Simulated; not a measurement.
# Er2As4Cu2, PBE: a self-consistent calculation at fixed positions

Program: an electronic-structure code (development build), plane waves with its own PAW datasets. The cell is strained, with displaced atoms. It was generated, and needn't be a real material.

## Input

Lengths are in Å, energies in eV and positions fractional. Keys for the starting density, mixing and convergence are left out.

```yaml
crystal:
  lattice:
    - [3.758701, -0.06968, 0.053847]
    - [-0.06968, 3.797883, -0.072725]
    - [0.13656, -0.184437, 9.650081]
  atoms:
    - { symbol: Er, position: [0.245256, 0.234994, 0.247574] }
    - { symbol: Er, position: [0.744017, 0.748199, 0.743286] }
    - { symbol: As, position: [0.767016, 0.287476, 0.001135] }
    - { symbol: As, position: [0.228077, 0.79531, 0.008674] }
    - { symbol: As, position: [0.760131, 0.757013, 0.325105] }
    - { symbol: As, position: [0.232703, 0.21967, 0.670779] }
    - { symbol: Cu, position: [0.79547, 0.186529, 0.505182] }
    - { symbol: Cu, position: [0.235316, 0.71636, 0.487498] }
kpoints:
  mp_grid: { grid: [5, 5, 2], shift: [0.0, 0.5, 0.0] }
magnetization:
  spin_polarized: false
scf:
  occupations: { method: fermi_dirac }
  lower_state_search: "off"
hamiltonian:
  pseudopotentials: { kind: paw }
  xc: pbe
basis:
  ecutwfc: 420
```

## Result

- Free energy: -56851.6775 eV per cell, -7106.4597 eV per atom (its zero depends on the PAW datasets)
- Energy extrapolated to zero smearing: -56851.1687 eV per cell
- Valence electrons: 142
- k-points at the start of the run: 26
- Spin: not polarised

Electrons near each atom are the smooth valence density's integral over a sphere (radii in Å: Er 1.40, As 1.40, Cu 1.40). The spheres may overlap, only waves up to 11 Å⁻¹ are summed, and the values aren't ionic charges.

| Atom | Electrons |
|---|---|
| Er 1 | 20.24 |
| Er 2 | 20.20 |
| As 3 | 14.10 |
| As 4 | 14.11 |
| As 5 | 14.44 |
| As 6 | 14.43 |
| Cu 7 | 18.92 |
| Cu 8 | 18.84 |

Long-wave Fourier components of the smooth valence density, as the integral over the cell of the density times exp(-iG·r), in electrons:

| h k l | d, Å | Re | Im |
|---|---|---|---|
| 0 0 1 | 9.642 | -22.1 | -1.92 |
| 0 0 2 | 4.821 | 7.92 | -2.47 |
| 0 1 0 | 3.794 | 7.49 | 1.01 |
| 1 0 0 | 3.756 | 10.6 | -0.51 |
| 0 1 -1 | 3.576 | 6.88 | -1.79 |
| 1 0 1 | 3.533 | -18.6 | -0.83 |
| 0 1 1 | 3.486 | -13.6 | -1.73 |
| 1 0 -1 | 3.468 | 10.5 | 0.60 |
| 0 0 3 | 3.214 | 13.4 | -3.05 |
| 0 1 -2 | 3.037 | 18.6 | 2.40 |
| 1 0 2 | 3.003 | -6.52 | -1.28 |
| 0 1 2 | 2.929 | -17.0 | -2.44 |
| 1 0 -2 | 2.924 | 20.2 | -0.10 |
| 1 -1 0 | 2.719 | 3.44 | 3.90 |

This state isn't known to be the ground state. Spin polarisation was switched off, and a magnetic state may lie much lower.
